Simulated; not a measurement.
# O6B2S2, r2SCAN: a self-consistent calculation at fixed positions

Program: an electronic-structure code (development build), plane waves with its own PAW datasets. The cell is a known structure type with other elements put in, at an estimated volume. It was generated, and needn't be a real material.

## Input

Lengths are in Å, energies in eV and positions fractional. Keys for the starting density, mixing and convergence are left out.

```yaml
crystal:
  lattice:
    - [1.950734, 3.378769, 0.0]
    - [-1.950734, 3.378769, 0.0]
    - [0.0, 0.0, 8.145359]
  atoms:
    - { symbol: O, position: [0.148, 0.148, 0.25] }
    - { symbol: O, position: [0.852, 0.296, 0.75] }
    - { symbol: O, position: [0.704, 0.148, 0.25] }
    - { symbol: O, position: [0.852, 0.852, 0.75] }
    - { symbol: O, position: [0.148, 0.704, 0.25] }
    - { symbol: O, position: [0.296, 0.852, 0.75] }
    - { symbol: B, position: [0.3333, 0.3334, 0.25] }
    - { symbol: B, position: [0.6666, 0.6667, 0.75] }
    - { symbol: S, position: [0.0, 0.0, 0.0] }
    - { symbol: S, position: [0.0, 0.0, 0.5] }
kpoints:
  mp_grid: { grid: [5, 5, 3], shift: [0.0, 0.0, 0.0] }
magnetization:
  spin_polarized: false
scf:
  occupations: { method: cold, width: 0.0123 }
  lower_state_search: "off"
hamiltonian:
  pseudopotentials: { kind: paw }
  xc: r2scan
basis:
  ecutwfc: 500
```

## Result

- Free energy: -5509.2275 eV per cell, -550.9228 eV per atom (its zero depends on the PAW datasets)
- Energy extrapolated to zero smearing: -5509.2275 eV per cell
- Valence electrons: 54
- k-points at the start of the run: 18
- Spin: not polarised

Electrons near each atom are the smooth valence density's integral over a sphere (radii in Å: O 0.95, B 1.15, S 1.32). The spheres may overlap, only waves up to 11 Å⁻¹ are summed, and the values aren't ionic charges.

| Atom | Electrons |
|---|---|
| O 1 | 5.94 |
| O 2 | 5.94 |
| O 3 | 5.94 |
| O 4 | 5.94 |
| O 5 | 5.94 |
| O 6 | 5.94 |
| B 7 | 7.10 |
| B 8 | 7.10 |
| S 9 | 4.89 |
| S 10 | 4.89 |

Long-wave Fourier components of the smooth valence density, as its integral over the cell times exp(-iG·r), in electrons:

| h k l | d, Å | Re | Im |
|---|---|---|---|
| 0 0 2 | 4.073 | -26.5 | 0.00 |
| 0 1 0 | 3.379 | 12.7 | 0.00 |
| 1 0 0 | 3.379 | 12.7 | 0.00 |
| 1 1 0 | 3.379 | 12.7 | 0.00 |
| 0 1 1 | 3.121 | -8.11 | 0.00 |
| 0 1 -1 | 3.121 | 8.11 | 0.00 |
| 1 0 1 | 3.121 | -8.11 | 0.00 |
| 1 0 -1 | 3.121 | 8.11 | 0.00 |
| 1 1 1 | 3.121 | 8.12 | 0.00 |
| 1 1 -1 | 3.121 | -8.12 | 0.00 |
| 0 1 2 | 2.600 | -2.35 | 0.00 |
| 0 1 -2 | 2.600 | -2.35 | 0.00 |
| 1 0 2 | 2.600 | -2.35 | 0.00 |
| 1 0 -2 | 2.600 | -2.35 | 0.00 |

This state isn't known to be the ground state.
